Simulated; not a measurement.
# Ba2Na2H6O2, r2SCAN with spin-orbit coupling: a self-consistent calculation at fixed positions

Program: an electronic-structure code (development build), plane waves with its own PAW datasets. The cell is a known structure type with other elements put in, at an estimated volume. It was generated, and needn't be a real material.

## Input

Lengths are in Å, energies in eV and positions fractional. Keys for the starting density, mixing and convergence are left out.

```yaml
crystal:
  lattice:
    - [4.774087, 2.774773, 0.0]
    - [4.774087, -2.774773, 0.0]
    - [0.949355, 0.0, -6.09725]
  atoms:
    - { symbol: Ba, position: [0.6666, 0.6666, 0.2564] }
    - { symbol: Ba, position: [0.3334, 0.3334, 0.7436] }
    - { symbol: Na, position: [0.0, 0.0, 0.0] }
    - { symbol: Na, position: [0.0, 0.0, 0.5] }
    - { symbol: H, position: [0.7977, 0.7977, 0.822] }
    - { symbol: H, position: [0.2023, 0.2023, 0.178] }
    - { symbol: H, position: [0.8153, 0.3893, 0.709] }
    - { symbol: H, position: [0.6107, 0.1847, 0.291] }
    - { symbol: H, position: [0.1847, 0.6107, 0.291] }
    - { symbol: H, position: [0.3893, 0.8153, 0.709] }
    - { symbol: O, position: [0.668, 0.668, 0.743] }
    - { symbol: O, position: [0.332, 0.332, 0.257] }
kpoints:
  mp_grid: { grid: [4, 4, 3], shift: [0.5, 0.5, 0.5] }
magnetization:
  noncollinear: true
  spin_orbit: true
scf:
  occupations: { method: fermi_dirac, width: 0.0995 }
hamiltonian:
  pseudopotentials: { kind: paw_fr }
  xc: r2scan
basis:
  ecutwfc: 500
```

## Result

- Free energy: -16107.6160 eV per cell, -1342.3013 eV per atom (its zero depends on the PAW datasets)
- Energy extrapolated to zero smearing: -16107.5488 eV per cell
- Valence electrons: 56
- k-points at the start of the run: 16
- Spin: spinor wavefunctions, with every site's spin moment under 0.01 μB

Electrons near each atom are the smooth valence density's integral over a sphere (radii in Å: Ba 1.40, Na 1.40, H 0.66, O 0.95). The spheres may overlap, only waves up to 11 Å⁻¹ are summed, and the values aren't ionic charges.

| Atom | Electrons |
|---|---|
| Ba 1 | 7.38 |
| Ba 2 | 7.38 |
| Na 3 | 8.43 |
| Na 4 | 8.45 |
| H 5 | 0.61 |
| H 6 | 0.61 |
| H 7 | 0.61 |
| H 8 | 0.61 |
| H 9 | 0.61 |
| H 10 | 0.61 |
| O 11 | 5.57 |
| O 12 | 5.57 |

Long-wave Fourier components of the smooth valence density, as its integral over the cell times exp(-iG·r), in electrons:

| h k l | d, Å | Re | Im |
|---|---|---|---|
| 0 0 1 | 6.097 | -1.22 | 0.00 |
| 0 1 0 | 4.783 | 4.15 | 0.00 |
| 1 0 0 | 4.783 | 4.15 | 0.00 |
| 1 1 0 | 4.717 | 3.56 | 0.00 |
| 1 1 1 | 4.044 | 1.34 | 0.00 |
| 0 1 1 | 3.915 | -0.97 | 0.00 |
| 1 0 1 | 3.915 | -0.97 | 0.00 |
| 0 1 -1 | 3.628 | 2.98 | 0.00 |
| 1 0 -1 | 3.628 | 2.98 | 0.00 |
| 1 1 -1 | 3.481 | -3.09 | 0.00 |
| 0 0 2 | 3.049 | -5.80 | 0.00 |
| 1 -1 0 | 2.775 | 26.3 | 0.00 |
| 1 1 2 | 2.761 | 17.7 | 0.00 |
| 1 2 0 | 2.736 | 25.9 | 0.00 |

This state isn't known to be the ground state.
